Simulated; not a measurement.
# Tl2Pt2F2, PBE: a self-consistent calculation at fixed positions

Program: an electronic-structure code (development build), plane waves with its own PAW datasets. The cell is a known structure type with other elements put in, then strained and with its atoms displaced. It was generated, and needn't be a real material.

## Input

Lengths are in Å, energies in eV and positions fractional. Keys for the starting density, mixing and convergence are left out.

```yaml
crystal:
  lattice:
    - [3.815155, -0.005727, 0.02265]
    - [-0.005727, 3.800467, -0.005262]
    - [0.037613, -0.008738, 6.379691]
  atoms:
    - { symbol: Tl, position: [0.023048, 0.473304, 0.228948] }
    - { symbol: Tl, position: [0.477754, 0.955693, 0.805008] }
    - { symbol: Pt, position: [0.991969, 0.028272, 0.00828] }
    - { symbol: Pt, position: [0.526909, 0.487527, 0.010056] }
    - { symbol: F, position: [0.970162, 0.483262, 0.647595] }
    - { symbol: F, position: [0.460553, 0.041988, 0.398928] }
kpoints:
  mp_grid: { grid: [5, 5, 3], shift: [0.0, 0.0, 0.0] }
magnetization:
  spin_polarized: false
scf:
  occupations: { method: fermi_dirac }
  lower_state_search: "off"
hamiltonian:
  pseudopotentials: { kind: paw }
  xc: pbe
basis:
  ecutwfc: 420
```

## Result

- Free energy: -49539.7317 eV per cell, -8256.6220 eV per atom (its zero depends on the PAW datasets)
- Energy extrapolated to zero smearing: -49539.7219 eV per cell
- Valence electrons: 76
- k-points at the start of the run: 38
- Spin: not polarised

Electrons near each atom are the smooth valence density's integral over a sphere (radii in Å: Tl 1.40, Pt 1.40, F 0.96). The spheres may overlap, only waves up to 11 Å⁻¹ are summed, and the values aren't ionic charges.

| Atom | Electrons |
|---|---|
| Tl 1 | 12.08 |
| Tl 2 | 12.23 |
| Pt 3 | 18.07 |
| Pt 4 | 18.03 |
| F 5 | 6.61 |
| F 6 | 6.61 |

Long-wave Fourier components of the smooth valence density, as its integral over the cell times exp(-iG·r), in electrons:

| h k l | d, Å | Re | Im |
|---|---|---|---|
| 0 0 1 | 6.379 | 27.6 | -1.01 |
| 1 0 0 | 3.815 | 0.24 | 0.08 |
| 0 1 0 | 3.800 | -0.54 | -4.63 |
| 1 0 1 | 3.291 | -1.88 | -3.84 |
| 0 1 -1 | 3.269 | 4.01 | -7.17 |
| 0 1 1 | 3.261 | -3.44 | 5.40 |
| 1 0 -1 | 3.257 | 1.33 | 8.80 |
| 0 0 2 | 3.190 | 10.4 | 0.03 |
| 1 -1 0 | 2.696 | -2.37 | -0.41 |
| 1 1 0 | 2.688 | -2.23 | -6.15 |
| 1 -1 1 | 2.493 | 20.9 | 0.23 |
| 1 1 1 | 2.483 | 24.9 | -3.07 |
| 1 -1 -1 | 2.475 | 21.1 | 4.77 |
| 1 1 -1 | 2.472 | 18.8 | -0.80 |

This state isn't known to be the ground state.
